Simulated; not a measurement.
# Sb2F2Cl2, PBE: a self-consistent calculation at fixed positions

Program: an electronic-structure code (development build), plane waves with its own PAW datasets. The cell is a known structure type with other elements put in, then strained and with its atoms displaced. It was generated, and needn't be a real material.

## Input

Lengths are in Å, energies in eV and positions fractional. Keys for the starting density, mixing and convergence are left out.

```yaml
crystal:
  lattice:
    - [6.206665, 0.118308, -0.023673]
    - [0.41637, 4.884017, 3.297859]
    - [-0.994145, -0.82792, 3.270899]
  atoms:
    - { symbol: Sb, position: [0.770487, 0.517755, 0.646631] }
    - { symbol: Sb, position: [0.261033, 0.497642, 0.33117] }
    - { symbol: F, position: [0.069757, 0.220138, 0.89578] }
    - { symbol: F, position: [0.937066, 0.71566, 0.127273] }
    - { symbol: Cl, position: [0.635127, 0.231934, 0.244321] }
    - { symbol: Cl, position: [0.346061, 0.84523, 0.777764] }
kpoints:
  mp_grid: { grid: [3, 3, 6], shift: [0.0, 0.5, 0.5] }
magnetization:
  spin_polarized: false
scf:
  occupations: { method: fermi_dirac }
  lower_state_search: "off"
hamiltonian:
  pseudopotentials: { kind: paw }
  xc: pbe
basis:
  ecutwfc: 420
```

## Result

- Free energy: -16744.0312 eV per cell, -2790.6719 eV per atom (its zero depends on the PAW datasets)
- Energy extrapolated to zero smearing: -16743.9992 eV per cell
- Valence electrons: 58
- k-points at the start of the run: 27
- Spin: not polarised

Electrons near each atom are the smooth valence density's integral over a sphere (radii in Å: Sb 1.40, F 0.96, Cl 1.28). The spheres may overlap, only waves up to 11 Å⁻¹ are summed, and the values aren't ionic charges.

| Atom | Electrons |
|---|---|
| Sb 1 | 12.91 |
| Sb 2 | 12.95 |
| F 3 | 6.64 |
| F 4 | 6.71 |
| Cl 5 | 6.25 |
| Cl 6 | 6.19 |

Long-wave Fourier components of the smooth valence density, as its integral over the cell times exp(-iG·r), in electrons:

| h k l | d, Å | Re | Im |
|---|---|---|---|
| 1 0 0 | 5.832 | 5.61 | -0.88 |
| 0 1 0 | 5.525 | -20.8 | 0.18 |
| 1 1 0 | 4.454 | -1.82 | -1.69 |
| 1 -1 0 | 3.678 | -2.55 | -3.37 |
| 0 1 1 | 3.272 | 9.98 | 3.19 |
| 1 0 -1 | 3.271 | 13.3 | -3.27 |
| 1 -1 -1 | 3.188 | -4.20 | 0.99 |
| 0 0 1 | 3.159 | -0.85 | -1.22 |
| 2 0 0 | 2.916 | -11.0 | 2.81 |
| 2 1 0 | 2.808 | 1.83 | -4.41 |
| 0 2 0 | 2.763 | 2.71 | -3.44 |
| 1 2 0 | 2.703 | -0.76 | -6.38 |
| 2 0 -1 | 2.622 | 14.2 | -1.52 |
| 1 1 1 | 2.606 | 21.2 | -1.97 |

This state isn't known to be the ground state.
